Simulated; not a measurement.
# H2Hf, a composed functional: a self-consistent calculation at fixed positions

Program: an electronic-structure code (development build), plane waves with its own PAW datasets. The cell is a crystal's, with a point defect. It was generated, and needn't be a real material.

## Input

Lengths are in Å, energies in eV and positions fractional. Keys for the starting density, mixing and convergence are left out.

```yaml
crystal:
  lattice:
    - [-1.609993, 1.601988, 2.235337]
    - [1.630847, -1.536138, 2.199451]
    - [1.724436, 1.650581, -2.182819]
  atoms:
    - { symbol: H, position: [0.740632, 0.222825, 0.48015] }
    - { symbol: Hf, position: [0.270387, 0.71006, 0.499244] }
    - { symbol: H, position: [0.010811, 0.960927, 0.012727] }
kpoints:
  mp_grid: { grid: [4, 4, 5], shift: [0, 0, 0] }
magnetization:
  spin_polarized: false
scf:
  occupations: { method: gaussian, width: 0.0666 }
hamiltonian:
  pseudopotentials: { kind: paw }
  xc: { exchange: pbesol, correlation: pbesol, exx: { coeff: 0.088 } }
basis:
  ecutwfc: 420
```

## Result

The hybrid ran on the mesh above. Its free energy and density were then corrected to a 7×7×7 mesh, by adding the change that a PBEsol run showed between the two meshes.

- Free energy: -15641.7528 eV per cell, -5213.9176 eV per atom (its zero depends on the PAW datasets)
- Valence electrons: 28
- k-points at the start of the run: 42
- Spin: not polarised

Electrons near each atom are the smooth valence density's integral over a sphere (radii in Å: H 0.66, Hf 1.40). The spheres may overlap, only waves up to 11 Å⁻¹ are summed, and the values aren't ionic charges.

| Atom | Electrons |
|---|---|
| H 1 | 0.64 |
| Hf 2 | 24.23 |
| H 3 | 0.77 |

Long-wave Fourier components of the smooth valence density, as its integral over the cell times exp(-iG·r), in electrons:

| h k l | d, Å | Re | Im |
|---|---|---|---|
| 0 1 0 | 2.683 | -3.35 | 15.1 |
| 1 0 -1 | 2.662 | 2.64 | 15.3 |
| 1 0 0 | 2.658 | -1.53 | -15.3 |
| 0 1 -1 | 2.582 | 4.27 | -14.3 |
| 0 0 1 | 2.416 | -14.6 | -0.19 |
| 1 -1 0 | 2.254 | -12.7 | 4.95 |
| 1 1 -1 | 2.216 | -13.3 | -1.50 |
| 1 -1 -1 | 1.675 | 9.47 | -3.71 |
| 1 1 0 | 1.657 | 9.92 | 1.28 |
| 1 -1 1 | 1.623 | 9.00 | -3.43 |
| 1 1 -2 | 1.610 | 9.45 | 1.13 |
| 2 0 -1 | 1.593 | 9.11 | -2.28 |
| 0 2 -1 | 1.568 | 8.03 | 4.31 |
| 0 1 1 | 1.458 | 2.05 | -6.89 |

This state isn't known to be the ground state.
